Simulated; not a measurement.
# Se8Mo4, PBE: a self-consistent calculation at fixed positions

Program: an electronic-structure code (development build), plane waves with its own PAW datasets. The cell is strained, with displaced atoms. It was generated, and needn't be a real material.

## Input

Lengths are in Å, energies in eV and positions fractional. Keys for the starting density, mixing and convergence are left out.

```yaml
crystal:
  lattice:
    - [5.050131, 2.986645, 0.027629]
    - [-1.641865, 2.914744, -0.013818]
    - [1.78544, 2.935035, 13.388999]
  atoms:
    - { symbol: Se, position: [0.353109, 0.676851, 0.627282] }
    - { symbol: Se, position: [0.846, 0.210278, 0.628809] }
    - { symbol: Se, position: [0.280975, 0.928663, 0.12033] }
    - { symbol: Se, position: [0.793992, 0.452259, 0.124192] }
    - { symbol: Se, position: [0.228276, 0.564648, 0.870873] }
    - { symbol: Se, position: [0.733926, 0.073705, 0.882038] }
    - { symbol: Se, position: [0.13998, 0.811476, 0.380544] }
    - { symbol: Se, position: [0.634886, 0.321105, 0.382269] }
    - { symbol: Mo, position: [0.045225, 0.362571, 0.254088] }
    - { symbol: Mo, position: [0.532009, 0.878762, 0.250266] }
    - { symbol: Mo, position: [0.454836, 0.114326, 0.747992] }
    - { symbol: Mo, position: [0.948848, 0.634915, 0.755576] }
kpoints:
  mp_grid: { grid: [3, 5, 2], shift: [0.5, 0.0, 0.5] }
magnetization:
  spin_polarized: false
scf:
  occupations: { method: fermi_dirac }
  lower_state_search: "off"
hamiltonian:
  pseudopotentials: { kind: paw }
  xc: pbe
basis:
  ecutwfc: 420
```

## Result

- Free energy: -63584.2819 eV per cell, -5298.6902 eV per atom (its zero depends on the PAW datasets)
- Energy extrapolated to zero smearing: -63584.2801 eV per cell
- Valence electrons: 184
- k-points at the start of the run: 15
- Spin: not polarised

Electrons near each atom are the smooth valence density's integral over a sphere (radii in Å: Se 1.40, Mo 1.40). The spheres may overlap, only waves up to 11 Å⁻¹ are summed, and the values aren't ionic charges.

| Atom | Electrons |
|---|---|
| Se 1 | 15.12 |
| Se 2 | 15.11 |
| Se 3 | 15.04 |
| Se 4 | 15.04 |
| Se 5 | 15.15 |
| Se 6 | 15.07 |
| Se 7 | 15.08 |
| Se 8 | 14.99 |
| Mo 9 | 12.64 |
| Mo 10 | 12.60 |
| Mo 11 | 12.75 |
| Mo 12 | 12.73 |

Long-wave Fourier components of the smooth valence density, as its integral over the cell times exp(-iG·r), in electrons:

| h k l | d, Å | Re | Im |
|---|---|---|---|
| 0 0 1 | 13.381 | 0.05 | 1.48 |
| 0 0 2 | 6.691 | -46.0 | 1.09 |
| 1 0 1 | 5.741 | 0.76 | 0.06 |
| 1 0 0 | 5.718 | 0.40 | -0.66 |
| 1 0 2 | 4.923 | -0.08 | 2.79 |
| 1 0 -1 | 4.880 | 3.11 | 0.94 |
| 0 0 3 | 4.460 | 0.42 | -3.71 |
| 1 0 3 | 3.973 | -3.69 | 0.16 |
| 1 0 -2 | 3.935 | -0.51 | 0.63 |
| 0 0 4 | 3.345 | -58.1 | 3.04 |
| 0 1 0 | 3.322 | -2.42 | 0.62 |
| 0 1 1 | 3.315 | 2.79 | 0.22 |
| 1 0 4 | 3.217 | -5.69 | -2.74 |
| 1 0 -3 | 3.189 | -0.52 | 1.27 |

This state isn't known to be the ground state.
